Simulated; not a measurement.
# Er4P8Nd4, PBE: a self-consistent calculation at fixed positions

Program: an electronic-structure code (development build), plane waves with its own PAW datasets. The cell is disordered. It was generated, and needn't be a real material.

## Input

Lengths are in Å, energies in eV and positions fractional. Keys for the starting density, mixing and convergence are left out.

```yaml
crystal:
  lattice:
    - [6.815703, -0.500805, 0.989759]
    - [0.913578, 6.934553, 0.249452]
    - [0.710758, 0.057133, 7.2266]
  atoms:
    - { symbol: Er, position: [0.311549, 0.3408, 0.312028] }
    - { symbol: Er, position: [0.865329, 0.838085, 0.70875] }
    - { symbol: Er, position: [0.297116, 0.673842, 0.584973] }
    - { symbol: Er, position: [0.672743, 0.397307, 0.642981] }
    - { symbol: P, position: [0.052735, 0.669806, 0.009231] }
    - { symbol: P, position: [0.147683, 0.948062, 0.881126] }
    - { symbol: P, position: [0.009641, 0.180508, 0.552803] }
    - { symbol: P, position: [0.890929, 0.171654, 0.857965] }
    - { symbol: Nd, position: [0.452827, 0.701195, 0.962431] }
    - { symbol: Nd, position: [0.710198, 0.692737, 0.283662] }
    - { symbol: Nd, position: [0.231351, 0.322096, 0.894735] }
    - { symbol: Nd, position: [0.107648, 0.923827, 0.2752] }
    - { symbol: P, position: [0.611375, 0.3001, 0.013837] }
    - { symbol: P, position: [0.552681, 0.069579, 0.844738] }
    - { symbol: P, position: [0.842345, 0.324349, 0.187483] }
    - { symbol: P, position: [0.858608, 0.488159, 0.906746] }
kpoints:
  mp_grid: { grid: [3, 3, 3], shift: [0.0, 0.0, 0.0] }
magnetization:
  spin_polarized: false
scf:
  occupations: { method: fermi_dirac }
  lower_state_search: "off"
hamiltonian:
  pseudopotentials: { kind: paw }
  xc: pbe
basis:
  ecutwfc: 420
```

## Result

- Free energy: -83710.1272 eV per cell, -5231.8830 eV per atom (its zero depends on the PAW datasets)
- Energy extrapolated to zero smearing: -83708.3393 eV per cell
- Valence electrons: 184
- k-points at the start of the run: 14
- Spin: not polarised

Electrons near each atom are the smooth valence density's integral over a sphere (radii in Å: Er 1.40, P 1.39, Nd 1.40). The spheres may overlap, only waves up to 11 Å⁻¹ are summed, and the values aren't ionic charges.

| Atom | Electrons |
|---|---|
| Er 1 | 20.15 |
| Er 2 | 20.35 |
| Er 3 | 20.20 |
| Er 4 | 20.33 |
| P 5 | 5.18 |
| P 6 | 5.00 |
| P 7 | 4.87 |
| P 8 | 5.48 |
| Nd 9 | 11.86 |
| Nd 10 | 11.74 |
| Nd 11 | 11.91 |
| Nd 12 | 11.75 |
| P 13 | 5.48 |
| P 14 | 4.88 |
| P 15 | 4.72 |
| P 16 | 5.45 |

Long-wave Fourier components of the smooth valence density, as its integral over the cell times exp(-iG·r), in electrons:

| h k l | d, Å | Re | Im |
|---|---|---|---|
| 0 0 1 | 7.045 | -8.42 | 22.3 |
| 0 1 0 | 6.979 | -25.9 | 11.0 |
| 1 0 0 | 6.697 | -1.58 | -7.79 |
| 1 0 1 | 5.553 | -21.2 | 3.40 |
| 0 1 1 | 5.067 | -2.53 | -6.15 |
| 1 1 0 | 4.958 | 23.7 | 10.5 |
| 0 1 -1 | 4.856 | 18.9 | -6.45 |
| 1 -1 0 | 4.715 | 31.7 | -4.51 |
| 1 1 1 | 4.513 | -24.7 | 11.8 |
| 1 0 -1 | 4.367 | 22.9 | -2.59 |
| 1 -1 1 | 4.194 | -4.90 | -10.6 |
| 1 1 -1 | 3.712 | -13.0 | -26.3 |
| 1 -1 -1 | 3.691 | -2.25 | 18.8 |
| 0 0 2 | 3.523 | -22.2 | -4.15 |

This state isn't known to be the ground state.
